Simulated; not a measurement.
# Cd2GeKO4, a composed functional: a self-consistent calculation at fixed positions

Program: an electronic-structure code (development build), plane waves with its own PAW datasets. The cell is a known structure type with other elements put in, then strained and with its atoms displaced. It was generated, and needn't be a real material.

## Input

Lengths are in Å, energies in eV and positions fractional. Keys for the starting density, mixing and convergence are left out.

```yaml
crystal:
  lattice:
    - [-2.970851, 2.931348, 3.532796]
    - [3.075719, -2.994769, 3.673084]
    - [2.964195, 2.988114, -3.585665]
  atoms:
    - { symbol: Cd, position: [0.236712, 0.717706, 0.464171] }
    - { symbol: Cd, position: [0.768366, 0.296644, 0.531226] }
    - { symbol: Ge, position: [0.000851, 0.004096, 0.003035] }
    - { symbol: K, position: [0.48918, 0.512347, 0.007914] }
    - { symbol: O, position: [0.03462, 0.689799, 0.954664] }
    - { symbol: O, position: [0.32714, 0.3334, 0.360337] }
    - { symbol: O, position: [0.684351, 0.051718, 0.025389] }
    - { symbol: O, position: [0.967425, 0.927414, 0.653346] }
kpoints:
  mp_grid: { grid: [4, 4, 4], shift: [0.5, 0.5, 0.0] }
magnetization:
  spin_polarized: false
scf:
  occupations: { method: fermi_dirac }
  lower_state_search: "off"
hamiltonian:
  pseudopotentials: { kind: paw }
  xc: { exchange: r2scan, correlation: pbe }
basis:
  ecutwfc: 500
```

## Result

- Free energy: -24655.4868 eV per cell, -3081.9358 eV per atom (its zero depends on the PAW datasets)
- Energy extrapolated to zero smearing: -24655.4698 eV per cell
- Valence electrons: 87
- k-points at the start of the run: 32
- Spin: not polarised

Electrons near each atom are the smooth valence density's integral over a sphere (radii in Å: Cd 1.40, Ge 1.40, K 1.40, O 0.95). The spheres may overlap, only waves up to 11 Å⁻¹ are summed, and the values aren't ionic charges.

| Atom | Electrons |
|---|---|
| Cd 1 | 18.56 |
| Cd 2 | 18.67 |
| Ge 3 | 14.75 |
| K 4 | 7.87 |
| O 5 | 5.79 |
| O 6 | 5.70 |
| O 7 | 5.65 |
| O 8 | 5.75 |

Long-wave Fourier components of the smooth valence density, as its integral over the cell times exp(-iG·r), in electrons:

| h k l | d, Å | Re | Im |
|---|---|---|---|
| 0 1 0 | 4.695 | 1.96 | 1.62 |
| 0 1 -1 | 4.613 | 15.3 | 0.06 |
| 1 0 -1 | 4.563 | 13.3 | -2.68 |
| 1 0 0 | 4.534 | 13.8 | -0.45 |
| 1 -1 0 | 4.231 | -10.3 | -1.31 |
| 0 0 1 | 4.223 | -9.87 | -0.04 |
| 1 1 -1 | 3.601 | -15.2 | 2.39 |
| 1 -1 -1 | 3.019 | 26.1 | 2.02 |
| 1 -1 1 | 2.959 | 32.8 | 1.77 |
| 0 2 -1 | 2.788 | 37.9 | -15.5 |
| 1 1 0 | 2.751 | 37.5 | 13.0 |
| 1 1 -2 | 2.730 | 38.9 | 9.82 |
| 2 0 -1 | 2.699 | 37.2 | -14.7 |
| 1 -2 0 | 2.550 | 8.84 | 6.28 |

This state isn't known to be the ground state.
